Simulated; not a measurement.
# Mn2Br6Rb2, PBE: a self-consistent calculation at fixed positions

Program: an electronic-structure code (development build), plane waves with its own PAW datasets. The cell is strained, with displaced atoms. It was generated, and needn't be a real material.

## Input

Lengths are in Å, energies in eV and positions fractional. Keys for the starting density, mixing and convergence are left out.

```yaml
crystal:
  lattice:
    - [3.760573, 6.504323, 0.015329]
    - [-3.712424, 6.476524, -0.015955]
    - [0.026277, -0.000304, 6.276606]
  atoms:
    - { symbol: Mn, position: [0.994874, 0.02678, 0.983286], spin: 4.5 }
    - { symbol: Mn, position: [0.99921, 0.004964, 0.514162], spin: -4.5 }
    - { symbol: Br, position: [0.147406, 0.205636, 0.256821], spin: 0.0 }
    - { symbol: Br, position: [0.812237, 0.392093, 0.795693], spin: 0.0 }
    - { symbol: Br, position: [0.698762, 0.14253, 0.254617], spin: 0.0 }
    - { symbol: Br, position: [0.852177, 0.832079, 0.736425], spin: 0.0 }
    - { symbol: Br, position: [0.198192, 0.674591, 0.214715], spin: 0.0 }
    - { symbol: Br, position: [0.345605, 0.766335, 0.748264], spin: 0.0 }
    - { symbol: Rb, position: [0.324627, 0.301469, 0.753046], spin: 0.0 }
    - { symbol: Rb, position: [0.671305, 0.655074, 0.26112], spin: 0.0 }
kpoints:
  mp_grid: { grid: [3, 3, 3], shift: [0.5, 0.5, 0.5] }
magnetization:
  spin_polarized: true
  magnetic_field: -4.38
scf:
  occupations: { method: fermi_dirac }
hamiltonian:
  pseudopotentials: { kind: paw }
  xc: pbe
basis:
  ecutwfc: 420
```

## Result

- Free energy: -31042.6962 eV per cell, -3104.2696 eV per atom (its zero depends on the PAW datasets)
- Energy extrapolated to zero smearing: -31042.6960 eV per cell
- Valence electrons: 90
- k-points at the start of the run: 14
- Spin: collinear
- Total spin moment of the cell: about 0.0 μB

Electrons near each atom are the smooth valence density's integral over a sphere (radii in Å: Mn 1.40, Br 1.40, Rb 1.40). The spheres may overlap, only waves up to 11 Å⁻¹ are summed, and the values aren't ionic charges. The spin moments are the program's own, from other spheres that don't overlap.

| Atom | Electrons | Spin moment, μB |
|---|---|---|
| Mn 1 | 13.91 | 4.26 |
| Mn 2 | 13.89 | -4.23 |
| Br 3 | 6.10 | 0.01 |
| Br 4 | 6.09 | 0.01 |
| Br 5 | 6.15 | 0.00 |
| Br 6 | 6.14 | -0.01 |
| Br 7 | 6.10 | 0.00 |
| Br 8 | 6.09 | 0.00 |
| Rb 9 | 7.44 | 0.00 |
| Rb 10 | 7.44 | 0.00 |

Long-wave Fourier components of the smooth valence density, as its integral over the cell times exp(-iG·r), in electrons:

| h k l | d, Å | Re | Im |
|---|---|---|---|
| 1 0 0 | 6.497 | 26.3 | 0.95 |
| 1 1 0 | 6.490 | 26.0 | -3.08 |
| 0 1 0 | 6.455 | 21.9 | -1.24 |
| 0 0 1 | 6.276 | 1.56 | 2.45 |
| 1 0 1 | 4.530 | 3.55 | 1.42 |
| 0 1 -1 | 4.517 | -2.72 | -3.16 |
| 1 1 -1 | 4.512 | 4.08 | -2.72 |
| 1 1 1 | 4.511 | -1.48 | -0.74 |
| 1 0 -1 | 4.498 | -2.12 | -1.68 |
| 0 1 1 | 4.484 | -1.05 | -1.18 |
| 2 1 0 | 3.757 | 25.2 | -0.99 |
| 1 -1 0 | 3.736 | 26.0 | 4.34 |
| 1 2 0 | 3.732 | 24.3 | 7.32 |
| 2 0 0 | 3.248 | 5.63 | 2.15 |

This state isn't known to be the ground state.
